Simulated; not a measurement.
# CeOs2Tl2, r2SCAN: a self-consistent calculation at fixed positions

Program: an electronic-structure code (development build), plane waves with its own PAW datasets. The cell is a known structure type with other elements put in, at an estimated volume. It was generated, and needn't be a real material.

## Input

Lengths are in Å, energies in eV and positions fractional. Keys for the starting density, mixing and convergence are left out.

```yaml
crystal:
  lattice:
    - [0.0, 4.688278, 0.0]
    - [4.688278, 0.0, 0.0]
    - [2.344139, 2.344139, -5.47748]
  atoms:
    - { symbol: Ce, position: [0.0, 0.0, 0.0] }
    - { symbol: Os, position: [0.75, 0.25, 0.5] }
    - { symbol: Os, position: [0.25, 0.75, 0.5] }
    - { symbol: Tl, position: [0.375, 0.375, 0.25] }
    - { symbol: Tl, position: [0.625, 0.625, 0.75] }
kpoints:
  mp_grid: { grid: [4, 4, 4], shift: [0.0, 0.0, 0.5] }
magnetization:
  spin_polarized: false
scf:
  occupations: { method: cold, width: 0.0387 }
  lower_state_search: standard
hamiltonian:
  pseudopotentials: { kind: paw }
  xc: r2scan
basis:
  ecutwfc: 500
```

## Result

- Free energy: -52298.0854 eV per cell, -10459.6171 eV per atom (its zero depends on the PAW datasets)
- Energy extrapolated to zero smearing: -52298.0849 eV per cell
- Valence electrons: 70
- k-points at the start of the run: 11
- Spin: not polarised

Electrons near each atom are the smooth valence density's integral over a sphere (radii in Å: Ce 1.40, Os 1.40, Tl 1.40). The spheres may overlap, only waves up to 11 Å⁻¹ are summed, and the values aren't ionic charges.

| Atom | Electrons |
|---|---|
| Ce 1 | 9.12 |
| Os 2 | 14.62 |
| Os 3 | 14.62 |
| Tl 4 | 11.62 |
| Tl 5 | 11.62 |

Long-wave Fourier components of the smooth valence density, as its integral over the cell times exp(-iG·r), in electrons:

| h k l | d, Å | Re | Im |
|---|---|---|---|
| 0 0 1 | 5.478 | -18.3 | 0.00 |
| 0 1 0 | 4.310 | -6.09 | 0.00 |
| 0 1 1 | 4.310 | -6.09 | 0.00 |
| 1 0 0 | 4.310 | -6.09 | 0.00 |
| 1 0 1 | 4.310 | -6.09 | 0.00 |
| 1 1 1 | 3.315 | 0.57 | 0.00 |
| 1 -1 0 | 3.315 | 0.57 | 0.00 |
| 0 1 2 | 2.881 | 13.4 | 0.00 |
| 0 1 -1 | 2.881 | 13.4 | 0.00 |
| 1 0 2 | 2.881 | 13.4 | 0.00 |
| 1 0 -1 | 2.881 | 13.4 | 0.00 |
| 1 1 0 | 2.836 | 21.2 | 0.00 |
| 1 1 2 | 2.836 | 21.2 | 0.00 |
| 1 -1 1 | 2.836 | 21.2 | 0.00 |

This state isn't known to be the ground state.
